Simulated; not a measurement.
# K2LiAlF6, RPBE: a self-consistent calculation at fixed positions

Program: an electronic-structure code (development build), plane waves with its own PAW datasets. The cell is a slab in vacuum. It was generated, and needn't be a real material.

## Input

Lengths are in Å, energies in eV and positions fractional. Keys for the starting density, mixing and convergence are left out.

```yaml
crystal:
  lattice:
    - [5.801588, 0.0, 0.0]
    - [-2.950405, 4.914687, 0.0]
    - [0.0, 0.0, 20.54898737]
  atoms:
    - { symbol: K, position: [0.356409, 0.617176, 0.47154905] }
    - { symbol: K, position: [0.025942, 0.93593, 0.58375545] }
    - { symbol: Li, position: [0.67679, 0.264617, 0.51986725] }
    - { symbol: Al, position: [0.050686, 0.973383, 0.41364569] }
    - { symbol: F, position: [0.86217, 0.09809, 0.46440631] }
    - { symbol: F, position: [0.372084, 0.115059, 0.46362252] }
    - { symbol: F, position: [0.502209, 0.461676, 0.58362882] }
    - { symbol: F, position: [0.056751, 0.470499, 0.58635431] }
    - { symbol: F, position: [0.519593, 0.933059, 0.57865125] }
    - { symbol: F, position: [0.903735, 0.669887, 0.46138038] }
kpoints:
  mp_grid: { grid: [4, 4, 1], shift: [0.5, 0.0, 0.0] }
magnetization:
  spin_polarized: false
scf:
  occupations: { method: cold, width: 0.2478 }
  lower_state_search: "off"
hamiltonian:
  pseudopotentials: { kind: paw }
  xc: rpbe
efield:
  axis: 3
  dipole_correction: true
basis:
  ecutwfc: 420
```

## Result

- Free energy: -8698.0314 eV per cell, -869.8031 eV per atom (its zero depends on the PAW datasets)
- Energy extrapolated to zero smearing: -8698.0575 eV per cell
- Valence electrons: 66
- k-points at the start of the run: 8
- Spin: not polarised

Electrons near each atom are the smooth valence density's integral over a sphere (radii in Å: K 1.40, Li 1.40, Al 1.40, F 0.96). The spheres may overlap, only waves up to 11 Å⁻¹ are summed, and the values aren't ionic charges.

| Atom | Electrons |
|---|---|
| K 1 | 7.84 |
| K 2 | 7.81 |
| Li 3 | 3.03 |
| Al 4 | 2.73 |
| F 5 | 6.71 |
| F 6 | 6.72 |
| F 7 | 6.54 |
| F 8 | 6.53 |
| F 9 | 6.56 |
| F 10 | 6.74 |

Long-wave Fourier components of the smooth valence density, as the integral over the cell of the density times exp(-iG·r), in electrons:

| h k l | d, Å | Re | Im |
|---|---|---|---|
| 0 0 1 | 20.549 | -60.2 | 7.52 |
| 0 0 2 | 10.274 | 44.8 | -11.7 |
| 0 0 3 | 6.850 | -24.6 | 10.2 |
| 0 0 4 | 5.137 | 5.08 | -2.78 |
| 1 -1 0 | 5.018 | 0.74 | -0.04 |
| 1 0 0 | 4.974 | 0.97 | -2.35 |
| 0 1 0 | 4.915 | 2.63 | 2.78 |
| 1 -1 1 | 4.875 | -1.63 | -0.50 |
| 1 -1 -1 | 4.875 | 0.94 | 0.52 |
| 1 0 1 | 4.835 | 0.28 | 0.79 |
| 1 0 -1 | 4.835 | -1.35 | 3.01 |
| 0 1 1 | 4.780 | -2.97 | -4.32 |
| 0 1 -1 | 4.780 | -2.05 | -0.48 |
| 1 -1 2 | 4.509 | 1.57 | 0.91 |

This state isn't known to be the ground state.
